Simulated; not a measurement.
# AgNMn3, a composed functional: a self-consistent calculation at fixed positions

Program: an electronic-structure code (development build), plane waves with its own PAW datasets. The cell is strained, with displaced atoms. It was generated, and needn't be a real material.

## Input

Lengths are in Å, energies in eV and positions fractional. Keys for the starting density, mixing and convergence are left out.

```yaml
crystal:
  lattice:
    - [4.010561, -0.000538, 0.008055]
    - [-0.000538, 4.002681, -0.006703]
    - [0.008055, -0.006703, 3.997067]
  atoms:
    - { symbol: Ag, position: [0.001482, 0.995875, 0.007281] }
    - { symbol: "N", position: [0.519907, 0.500735, 0.489537] }
    - { symbol: Mn, position: [8.3e-05, 0.510083, 0.511885] }
    - { symbol: Mn, position: [0.498088, 0.012398, 0.48911] }
    - { symbol: Mn, position: [0.512142, 0.51131, 0.998115] }
kpoints:
  mp_grid: { grid: [3, 3, 3], shift: [0, 0, 0] }
magnetization:
  spin_polarized: false
scf:
  occupations: { method: fermi_dirac, width: 0.0889 }
hamiltonian:
  pseudopotentials: { kind: paw }
  xc:
    exchange: pbe
    correlation: pbe
    exx: [{ coeff: 0.399, omega: 0.905 }, { coeff: 0.031 }]
basis:
  ecutwfc: 420
```

## Result

The hybrid ran on the mesh above. Its free energy and density were then corrected to a 5×5×5 mesh, by adding the change that a PBE run showed between the two meshes.

- Free energy: -19665.0356 eV per cell, -3933.0071 eV per atom (its zero depends on the PAW datasets)
- Valence electrons: 69
- k-points at the start of the run: 14
- Spin: not polarised

Electrons near each atom are the smooth valence density's integral over a sphere (radii in Å: Ag 1.40, N 1.02, Mn 1.40). The spheres may overlap, only waves up to 11 Å⁻¹ are summed, and the values aren't ionic charges.

| Atom | Electrons |
|---|---|
| Ag 1 | 18.25 |
| N 2 | 5.03 |
| Mn 3 | 14.69 |
| Mn 4 | 14.68 |
| Mn 5 | 14.69 |

Long-wave Fourier components of the smooth valence density, as its integral over the cell times exp(-iG·r), in electrons:

| h k l | d, Å | Re | Im |
|---|---|---|---|
| 1 0 0 | 4.011 | -0.90 | 1.12 |
| 0 1 0 | 4.003 | -0.95 | 1.09 |
| 0 0 1 | 3.997 | -0.91 | -0.72 |
| 1 0 1 | 2.837 | 5.23 | 1.34 |
| 1 -1 0 | 2.833 | 5.26 | -2.41 |
| 0 1 -1 | 2.833 | 5.33 | 3.06 |
| 1 1 0 | 2.833 | 5.13 | -0.38 |
| 1 0 -1 | 2.825 | 5.20 | -0.60 |
| 0 1 1 | 2.824 | 5.12 | -0.72 |
| 1 -1 1 | 2.317 | 33.0 | 0.65 |
| 1 1 1 | 2.312 | 32.9 | -2.44 |
| 1 1 -1 | 2.311 | 32.8 | -1.28 |
| 1 -1 -1 | 2.306 | 32.9 | 1.80 |
| 2 0 0 | 2.005 | 32.8 | -1.62 |

This state isn't known to be the ground state.
